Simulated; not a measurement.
# FTl2Ir6, r2SCANh: a self-consistent calculation at fixed positions

Program: an electronic-structure code (development build), plane waves with its own PAW datasets. The cell is a known structure type with other elements put in, at an estimated volume. It was generated, and needn't be a real material.

## Input

Lengths are in Å, energies in eV and positions fractional. Keys for the starting density, mixing and convergence are left out.

```yaml
crystal:
  lattice:
    - [0.0, 4.360887, 4.360887]
    - [4.360887, 0.0, 4.360887]
    - [4.360887, 4.360887, 0.0]
  atoms:
    - { symbol: F, position: [0.0, 0.0, 0.0] }
    - { symbol: Tl, position: [0.25, 0.25, 0.25] }
    - { symbol: Tl, position: [0.75, 0.75, 0.75] }
    - { symbol: Ir, position: [0.755, 0.245, 0.245] }
    - { symbol: Ir, position: [0.245, 0.755, 0.245] }
    - { symbol: Ir, position: [0.245, 0.755, 0.755] }
    - { symbol: Ir, position: [0.755, 0.245, 0.755] }
    - { symbol: Ir, position: [0.245, 0.245, 0.755] }
    - { symbol: Ir, position: [0.755, 0.755, 0.245] }
kpoints:
  mp_grid: { grid: [2, 2, 2], shift: [0, 0, 0] }
magnetization:
  spin_polarized: false
scf:
  occupations: { method: fermi_dirac }
hamiltonian:
  pseudopotentials: { kind: paw }
  xc: r2scanh
total_charge: -1
basis:
  ecutwfc: 500
```

## Result

The hybrid ran on the mesh above. Its free energy and density were then corrected to a 4×4×4 mesh, by adding the change that an r2SCAN run showed between the two meshes.

- Free energy: -95375.8556 eV per cell, -10597.3173 eV per atom (its zero depends on the PAW datasets)
- Valence electrons: 136
- k-points at the start of the run: 3
- Spin: not polarised

Electrons near each atom are the smooth valence density's integral over a sphere (radii in Å: F 0.96, Tl 1.40, Ir 1.40). The spheres may overlap, only waves up to 11 Å⁻¹ are summed, and the values aren't ionic charges.

| Atom | Electrons |
|---|---|
| F 1 | 6.90 |
| Tl 2 | 11.27 |
| Tl 3 | 11.27 |
| Ir 4 | 15.74 |
| Ir 5 | 15.74 |
| Ir 6 | 15.74 |
| Ir 7 | 15.74 |
| Ir 8 | 15.74 |
| Ir 9 | 15.74 |

Long-wave Fourier components of the smooth valence density, as its integral over the cell times exp(-iG·r), in electrons:

| h k l | d, Å | Re | Im |
|---|---|---|---|
| 0 0 1 | 5.035 | 8.75 | 0.00 |
| 0 1 0 | 5.035 | 8.75 | 0.00 |
| 1 0 0 | 5.035 | 8.75 | 0.00 |
| 1 1 1 | 5.035 | 8.75 | 0.00 |
| 0 1 1 | 4.361 | 13.4 | 0.00 |
| 1 0 1 | 4.361 | 13.4 | 0.00 |
| 1 1 0 | 4.361 | 13.4 | 0.00 |
| 0 1 -1 | 3.084 | -0.98 | 0.00 |
| 1 0 -1 | 3.084 | -0.98 | 0.00 |
| 1 1 2 | 3.084 | -0.98 | 0.00 |
| 1 2 1 | 3.084 | -0.98 | 0.00 |
| 1 -1 0 | 3.084 | -0.98 | 0.00 |
| 2 1 1 | 3.084 | -0.98 | 0.00 |
| 0 1 2 | 2.630 | 4.24 | 0.00 |

This state isn't known to be the ground state.
